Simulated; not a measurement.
# Cd3Y, PBE: a self-consistent calculation at fixed positions

Program: an electronic-structure code (development build), plane waves with its own PAW datasets. The cell is strained, with displaced atoms. It was generated, and needn't be a real material.

## Input

Lengths are in Å, energies in eV and positions fractional. Keys for the starting density, mixing and convergence are left out.

```yaml
crystal:
  lattice:
    - [-0.072937, 3.789563, 3.811345]
    - [3.664449, -0.039945, 3.778353]
    - [3.595664, 3.687785, 0.028841]
  atoms:
    - { symbol: Cd, position: [0.200329, 0.237449, 0.294716] }
    - { symbol: Cd, position: [0.88308, 0.743611, 0.730231] }
    - { symbol: "Y", position: [0.001659, 0.009762, 0.969797] }
    - { symbol: Cd, position: [0.502244, 0.497024, 0.525921] }
kpoints:
  mp_grid: { grid: [4, 4, 4], shift: [0.5, 0.0, 0.5] }
magnetization:
  spin_polarized: false
scf:
  occupations: { method: fermi_dirac }
  lower_state_search: "off"
hamiltonian:
  pseudopotentials: { kind: paw }
  xc: pbe
basis:
  ecutwfc: 420
```

## Result

- Free energy: -28612.0858 eV per cell, -7153.0215 eV per atom (its zero depends on the PAW datasets)
- Energy extrapolated to zero smearing: -28612.0565 eV per cell
- Valence electrons: 71
- k-points at the start of the run: 32
- Spin: not polarised

Electrons near each atom are the smooth valence density's integral over a sphere (radii in Å: Cd 1.40, Y 1.40). The spheres may overlap, only waves up to 11 Å⁻¹ are summed, and the values aren't ionic charges.

| Atom | Electrons |
|---|---|
| Cd 1 | 18.77 |
| Cd 2 | 18.84 |
| Y 3 | 8.86 |
| Cd 4 | 18.66 |

Long-wave Fourier components of the smooth valence density, as the integral over the cell of the density times exp(-iG·r), in electrons:

| h k l | d, Å | Re | Im |
|---|---|---|---|
| 1 0 0 | 4.392 | 8.13 | -4.44 |
| 0 1 0 | 4.342 | -8.39 | -0.73 |
| 1 1 1 | 4.277 | -20.7 | 6.88 |
| 0 0 1 | 4.234 | -15.4 | 4.52 |
| 1 1 0 | 3.780 | -3.09 | 4.72 |
| 1 0 1 | 3.756 | -5.46 | 8.05 |
| 0 1 1 | 3.664 | -8.50 | -0.74 |
| 2 1 1 | 2.687 | 28.7 | -8.89 |
| 1 -1 0 | 2.675 | 36.8 | -6.78 |
| 0 1 -1 | 2.643 | 39.9 | 4.40 |
| 1 0 -1 | 2.632 | 33.4 | -2.23 |
| 1 2 1 | 2.630 | 38.1 | -6.36 |
| 1 1 2 | 2.574 | 37.3 | -10.8 |
| 2 0 1 | 2.296 | -21.2 | 12.6 |

This state isn't known to be the ground state.
